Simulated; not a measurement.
# Br4Rb2I2Pd, PBE: a self-consistent calculation at fixed positions

Program: an electronic-structure code (development build), plane waves with its own PAW datasets. The cell is strained, with displaced atoms. It was generated, and needn't be a real material.

## Input

Lengths are in Å, energies in eV and positions fractional. Keys for the starting density, mixing and convergence are left out.

```yaml
crystal:
  lattice:
    - [-4.145353, 4.125227, 4.440851]
    - [4.12848, -4.141567, 4.440355]
    - [4.148692, 4.144906, -4.456081]
  atoms:
    - { symbol: Br, position: [0.208349, 0.212189, 0.410849] }
    - { symbol: Br, position: [0.204225, 0.795476, 0.996771] }
    - { symbol: Br, position: [0.786887, 0.792343, 0.584607] }
    - { symbol: Br, position: [0.795712, 0.204152, 0.000845] }
    - { symbol: Rb, position: [0.255234, 0.753774, 0.502517] }
    - { symbol: Rb, position: [0.743479, 0.241471, 0.494606] }
    - { symbol: I, position: [0.349869, 0.345166, 0.993437] }
    - { symbol: I, position: [0.647939, 0.650572, 0.990573] }
    - { symbol: Pd, position: [0.996873, 0.998631, 0.997564] }
kpoints:
  mp_grid: { grid: [3, 3, 3], shift: [0.0, 0.5, 0.0] }
magnetization:
  spin_polarized: false
scf:
  occupations: { method: fermi_dirac }
  lower_state_search: "off"
hamiltonian:
  pseudopotentials: { kind: paw }
  xc: pbe
basis:
  ecutwfc: 420
```

## Result

- Free energy: -39674.1134 eV per cell, -4408.2348 eV per atom (its zero depends on the PAW datasets)
- Energy extrapolated to zero smearing: -39674.1128 eV per cell
- Valence electrons: 98
- k-points at the start of the run: 14
- Spin: not polarised

Electrons near each atom are the smooth valence density's integral over a sphere (radii in Å: Br 1.40, Rb 1.40, I 1.40, Pd 1.40). The spheres may overlap, only waves up to 11 Å⁻¹ are summed, and the values aren't ionic charges.

| Atom | Electrons |
|---|---|
| Br 1 | 6.12 |
| Br 2 | 6.13 |
| Br 3 | 6.12 |
| Br 4 | 6.14 |
| Rb 5 | 7.43 |
| Rb 6 | 7.43 |
| I 7 | 15.06 |
| I 8 | 15.07 |
| Pd 9 | 17.45 |

Long-wave Fourier components of the smooth valence density, as its integral over the cell times exp(-iG·r), in electrons:

| h k l | d, Å | Re | Im |
|---|---|---|---|
| 1 0 -1 | 6.067 | 5.39 | 0.79 |
| 0 1 -1 | 6.064 | 5.79 | 0.39 |
| 0 1 0 | 6.044 | 5.70 | -0.12 |
| 1 0 0 | 6.041 | 4.02 | 0.23 |
| 0 0 1 | 5.853 | 32.5 | 1.52 |
| 1 -1 0 | 5.848 | 32.7 | 0.47 |
| 1 1 -1 | 4.441 | 12.6 | 0.15 |
| 1 -1 -1 | 4.139 | 35.3 | -1.76 |
| 1 -1 1 | 4.135 | 35.4 | 1.06 |
| 1 1 -2 | 3.547 | 16.4 | 0.68 |
| 2 0 -1 | 3.537 | 16.9 | 0.72 |
| 0 2 -1 | 3.536 | 16.0 | 0.14 |
| 1 1 0 | 3.529 | 16.4 | 0.41 |
| 1 0 -2 | 3.423 | -3.57 | 1.11 |

This state isn't known to be the ground state.
